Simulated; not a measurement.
# O2Na2H2, PBEsol with spin-orbit coupling: a self-consistent calculation at fixed positions

Program: an electronic-structure code (development build), plane waves with its own PAW datasets. The cell matches entry 8104275 of the Crystallography Open Database, at 1.014 times its volume per atom.

## Input

Lengths are in Å, energies in eV and positions fractional. Keys for the starting density, mixing and convergence are left out.

```yaml
crystal:
  lattice:
    - [3.44959526, 0.0, 0.0]
    - [0.0, 3.44356801, 0.0]
    - [-2.0677983, 0.0, 5.73411333]
  atoms:
    - { symbol: O, position: [0.164, 0.25, 0.227] }
    - { symbol: O, position: [0.836, 0.75, 0.773] }
    - { symbol: Na, position: [0.32, 0.25, 0.829] }
    - { symbol: Na, position: [0.68, 0.75, 0.171] }
    - { symbol: H, position: [0.054, 0.25, 0.386] }
    - { symbol: H, position: [0.946, 0.75, 0.614] }
kpoints:
  mp_grid: { grid: [6, 5, 3], shift: [0.5, 0.0, 0.0] }
magnetization:
  noncollinear: true
  spin_orbit: true
scf:
  occupations: { method: fermi_dirac }
hamiltonian:
  pseudopotentials: { kind: paw_fr }
  xc: pbesol
basis:
  ecutwfc: 420
```

## Result

- Free energy: -4105.4823 eV per cell, -684.2471 eV per atom (its zero depends on the PAW datasets)
- Energy extrapolated to zero smearing: -4105.4823 eV per cell
- Valence electrons: 32
- k-points at the start of the run: 27
- Spin: spinor wavefunctions, with every site's spin moment under 0.01 μB

Electrons near each atom are the smooth valence density's integral over a sphere (radii in Å: O 0.95, Na 1.40, H 0.66). The spheres may overlap, only waves up to 11 Å⁻¹ are summed, and the values aren't ionic charges.

| Atom | Electrons |
|---|---|
| O 1 | 5.60 |
| O 2 | 5.60 |
| Na 3 | 8.37 |
| Na 4 | 8.37 |
| H 5 | 0.72 |
| H 6 | 0.72 |

Long-wave Fourier components of the smooth valence density, as its integral over the cell times exp(-iG·r), in electrons:

| h k l | d, Å | Re | Im |
|---|---|---|---|
| 0 0 1 | 5.734 | 8.08 | 0.00 |
| 1 0 -1 | 3.354 | -5.25 | 0.00 |
| 1 0 0 | 3.245 | 0.10 | 0.00 |
| 0 1 1 | 2.952 | 2.14 | 0.00 |
| 0 1 -1 | 2.952 | -2.14 | 0.00 |
| 0 0 2 | 2.867 | -15.6 | 0.00 |
| 1 0 -2 | 2.638 | -8.97 | 0.00 |
| 1 0 1 | 2.486 | 0.66 | 0.00 |
| 1 1 -1 | 2.402 | 2.93 | 0.00 |
| 1 -1 -1 | 2.402 | -2.93 | 0.00 |
| 1 1 0 | 2.362 | -17.1 | 0.00 |
| 1 -1 0 | 2.362 | 17.1 | 0.00 |
| 0 1 2 | 2.203 | 8.40 | 0.00 |
| 0 1 -2 | 2.203 | -8.40 | 0.00 |

This state isn't known to be the ground state.
